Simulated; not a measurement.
# KTl, PBE: a self-consistent calculation at fixed positions

Program: an electronic-structure code (development build), plane waves with its own PAW datasets. The cell is a known structure type with other elements put in, then strained and with its atoms displaced. It was generated, and needn't be a real material.

## Input

Lengths are in Å, energies in eV and positions fractional. Keys for the starting density, mixing and convergence are left out.

```yaml
crystal:
  lattice:
    - [4.064017, -0.005909, 0.010737]
    - [-0.005909, 4.060649, 0.044095]
    - [0.010737, 0.044095, 4.086129]
  atoms:
    - { symbol: K, position: [0.018146, 0.990309, 0.966277] }
    - { symbol: Tl, position: [0.492306, 0.508483, 0.484867] }
kpoints:
  mp_grid: { grid: [5, 5, 5], shift: [0.5, 0.5, 0.5] }
magnetization:
  spin_polarized: false
scf:
  occupations: { method: fermi_dirac }
  lower_state_search: "off"
hamiltonian:
  pseudopotentials: { kind: paw }
  xc: pbe
basis:
  ecutwfc: 420
```

## Result

- Free energy: -12981.8191 eV per cell, -6490.9096 eV per atom (its zero depends on the PAW datasets)
- Energy extrapolated to zero smearing: -12981.8005 eV per cell
- Valence electrons: 22
- k-points at the start of the run: 63
- Spin: not polarised

Electrons near each atom are the smooth valence density's integral over a sphere (radii in Å: K 1.40, Tl 1.40). The spheres may overlap, only waves up to 11 Å⁻¹ are summed, and the values aren't ionic charges.

| Atom | Electrons |
|---|---|
| K 1 | 7.89 |
| Tl 2 | 11.25 |

Long-wave Fourier components of the smooth valence density, as the integral over the cell of the density times exp(-iG·r), in electrons:

| h k l | d, Å | Re | Im |
|---|---|---|---|
| 0 0 1 | 4.085 | -2.83 | 0.47 |
| 1 0 0 | 4.064 | -2.75 | -1.15 |
| 0 1 0 | 4.060 | -2.72 | 0.86 |
| 0 1 1 | 2.912 | 11.3 | 1.59 |
| 1 0 1 | 2.889 | 11.3 | 1.42 |
| 1 -1 0 | 2.877 | 11.3 | -0.17 |
| 1 0 -1 | 2.874 | 11.1 | -1.84 |
| 1 1 0 | 2.868 | 11.3 | -0.29 |
| 0 1 -1 | 2.849 | 11.1 | -1.68 |
| 1 1 1 | 2.369 | -1.18 | 0.16 |
| 1 -1 -1 | 2.365 | -1.43 | -1.51 |
| 1 -1 1 | 2.339 | -1.03 | -0.83 |
| 1 1 -1 | 2.326 | -1.22 | -0.51 |
| 0 0 2 | 2.043 | 6.70 | 2.01 |

This state isn't known to be the ground state.
